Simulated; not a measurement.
# Cu2Bi4O8, PBE: a self-consistent calculation at fixed positions

Program: an electronic-structure code (development build), plane waves with its own PAW datasets. The cell is a slab in vacuum. It was generated, and needn't be a real material.

## Input

Lengths are in Å, energies in eV and positions fractional. Keys for the starting density, mixing and convergence are left out.

```yaml
crystal:
  lattice:
    - [5.79458, 0.0, 0.0]
    - [2.890014, 6.116896, 0.0]
    - [0.0, 0.0, 22.10360164]
  atoms:
    - { symbol: Cu, position: [0.0676, 0.990948, 0.42659273], spin: 1.0 }
    - { symbol: Cu, position: [0.571397, 0.98627, 0.43342232], spin: -1.0 }
    - { symbol: Bi, position: [0.991767, 0.849648, 0.56383863], spin: 0.0 }
    - { symbol: Bi, position: [0.122658, 0.509155, 0.38455271], spin: 0.0 }
    - { symbol: Bi, position: [0.321185, 0.174106, 0.56982504], spin: 0.0 }
    - { symbol: Bi, position: [0.651504, 0.507046, 0.47083193], spin: 0.0 }
    - { symbol: O, position: [0.597964, 0.902425, 0.5140898], spin: 0.0 }
    - { symbol: O, position: [0.697758, 0.688862, 0.39748285], spin: 0.0 }
    - { symbol: O, position: [0.016358, 0.087994, 0.61498778], spin: 0.0 }
    - { symbol: O, position: [0.403018, 0.334403, 0.45206556], spin: 0.0 }
    - { symbol: O, position: [0.018407, 0.117457, 0.50941735], spin: 0.0 }
    - { symbol: O, position: [0.168311, 0.72267, 0.45788228], spin: 0.0 }
    - { symbol: O, position: [0.617116, 0.893384, 0.61544729], spin: 0.0 }
    - { symbol: O, position: [0.888532, 0.309896, 0.39887715], spin: 0.0 }
kpoints:
  mp_grid: { grid: [4, 3, 1], shift: [0.0, 0.5, 0.0] }
magnetization:
  spin_polarized: true
scf:
  occupations: { method: gaussian, width: 0.053 }
hamiltonian:
  pseudopotentials: { kind: paw }
  xc: pbe
efield:
  axis: 3
  dipole_correction: true
basis:
  ecutwfc: 420
```

## Result

- Free energy: -67364.6415 eV per cell, -4811.7601 eV per atom (its zero depends on the PAW datasets)
- Energy extrapolated to zero smearing: -67364.6415 eV per cell
- Valence electrons: 146
- k-points at the start of the run: 7
- Spin: collinear
- Total spin moment of the cell: about 0.0 μB

Electrons near each atom are the smooth valence density's integral over a sphere (radii in Å: Cu 1.40, Bi 1.40, O 0.95). The spheres may overlap, only waves up to 11 Å⁻¹ are summed, and the values aren't ionic charges. The spin moments are the program's own, from other spheres that don't overlap.

| Atom | Electrons | Spin moment, μB |
|---|---|---|
| Cu 1 | 18.94 | 0.28 |
| Cu 2 | 18.70 | -0.26 |
| Bi 3 | 12.83 | 0.00 |
| Bi 4 | 12.76 | 0.00 |
| Bi 5 | 12.70 | 0.00 |
| Bi 6 | 12.79 | 0.00 |
| O 7 | 5.61 | -0.23 |
| O 8 | 5.64 | -0.04 |
| O 9 | 5.57 | 0.20 |
| O 10 | 5.62 | -0.01 |
| O 11 | 5.58 | 0.28 |
| O 12 | 5.65 | 0.04 |
| O 13 | 5.47 | -0.34 |
| O 14 | 5.60 | 0.05 |

Long-wave Fourier components of the smooth valence density, as its integral over the cell times exp(-iG·r), in electrons:

| h k l | d, Å | Re | Im |
|---|---|---|---|
| 0 0 1 | 22.104 | -129 | -18.1 |
| 0 0 2 | 11.052 | 83.6 | 30.8 |
| 0 0 3 | 7.368 | -28.9 | -35.1 |
| 0 1 0 | 6.117 | 33.5 | 3.51 |
| 0 1 1 | 5.895 | -28.9 | 7.91 |
| 0 1 -1 | 5.895 | -32.7 | -14.2 |
| 0 0 4 | 5.526 | -16.5 | 31.4 |
| 0 1 2 | 5.352 | 19.7 | -12.6 |
| 0 1 -2 | 5.352 | 26.3 | 17.1 |
| 1 0 0 | 5.239 | 11.3 | -1.35 |
| 1 1 0 | 5.234 | -8.41 | 0.87 |
| 1 0 1 | 5.098 | -6.70 | -1.73 |
| 1 0 -1 | 5.098 | -8.97 | 3.24 |
| 1 1 1 | 5.094 | 5.03 | -0.07 |

This state isn't known to be the ground state.
